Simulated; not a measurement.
# Li4I4Zr, r2SCAN: a self-consistent calculation at fixed positions

Program: an electronic-structure code (development build), plane waves with its own PAW datasets. The cell is a crystal's, with a point defect. It was generated, and needn't be a real material.

## Input

Lengths are in Å, energies in eV and positions fractional. Keys for the starting density, mixing and convergence are left out.

```yaml
crystal:
  lattice:
    - [-3.090895, 0.03129, 3.160843]
    - [3.229598, -6.363212, 3.236967]
    - [3.02596, 6.222154, 3.158489]
  atoms:
    - { symbol: Li, position: [0.004713, 0.004036, 0.992372] }
    - { symbol: Li, position: [0.002258, 0.493545, 0.498064] }
    - { symbol: Li, position: [0.521518, 0.982873, 0.506979] }
    - { symbol: Li, position: [0.51226, 0.496434, 0.000201] }
    - { symbol: I, position: [0.995814, 0.238063, 0.740692] }
    - { symbol: I, position: [0.99749, 0.739869, 0.237847] }
    - { symbol: I, position: [0.50951, 0.245398, 0.249838] }
    - { symbol: I, position: [0.494886, 0.758844, 0.7687] }
    - { symbol: Zr, position: [0.433321, 0.38634, 0.62988] }
kpoints:
  mp_grid: { grid: [4, 3, 3], shift: [0.5, 0.0, 0.5] }
magnetization:
  spin_polarized: false
scf:
  occupations: { method: fermi_dirac }
  lower_state_search: "off"
hamiltonian:
  pseudopotentials: { kind: paw }
  xc: r2scan
total_charge: 1
basis:
  ecutwfc: 500
```

## Result

- Free energy: -35139.6117 eV per cell, -3904.4013 eV per atom (its zero depends on the PAW datasets)
- Energy extrapolated to zero smearing: -35139.5616 eV per cell
- Valence electrons: 91
- k-points at the start of the run: 18
- Spin: not polarised

Electrons near each atom are the smooth valence density's integral over a sphere (radii in Å: Li 1.40, I 1.40, Zr 1.40). The spheres may overlap, only waves up to 11 Å⁻¹ are summed, and the values aren't ionic charges.

| Atom | Electrons |
|---|---|
| Li 1 | 2.30 |
| Li 2 | 2.61 |
| Li 3 | 2.36 |
| Li 4 | 2.44 |
| I 5 | 15.21 |
| I 6 | 15.09 |
| I 7 | 15.13 |
| I 8 | 15.13 |
| Zr 9 | 10.31 |

Long-wave Fourier components of the smooth valence density, as its integral over the cell times exp(-iG·r), in electrons:

| h k l | d, Å | Re | Im |
|---|---|---|---|
| 0 1 0 | 7.400 | -6.49 | -6.68 |
| 0 0 1 | 7.180 | -5.04 | 7.54 |
| 0 1 -1 | 6.290 | 0.26 | 10.7 |
| 0 1 1 | 4.470 | 8.48 | 4.59 |
| 1 0 0 | 4.420 | -7.52 | -2.11 |
| 0 2 -1 | 3.844 | 4.92 | -6.72 |
| 1 1 0 | 3.811 | 3.45 | 6.74 |
| 1 0 1 | 3.809 | 6.60 | -3.12 |
| 1 -1 0 | 3.777 | 5.04 | -1.93 |
| 0 1 -2 | 3.751 | 6.35 | -5.08 |
| 1 0 -1 | 3.720 | 0.20 | 6.84 |
| 0 2 0 | 3.700 | -38.3 | 5.27 |
| 1 -1 1 | 3.641 | -42.1 | 6.59 |
| 1 1 -1 | 3.591 | -35.8 | -8.11 |

This state isn't known to be the ground state.
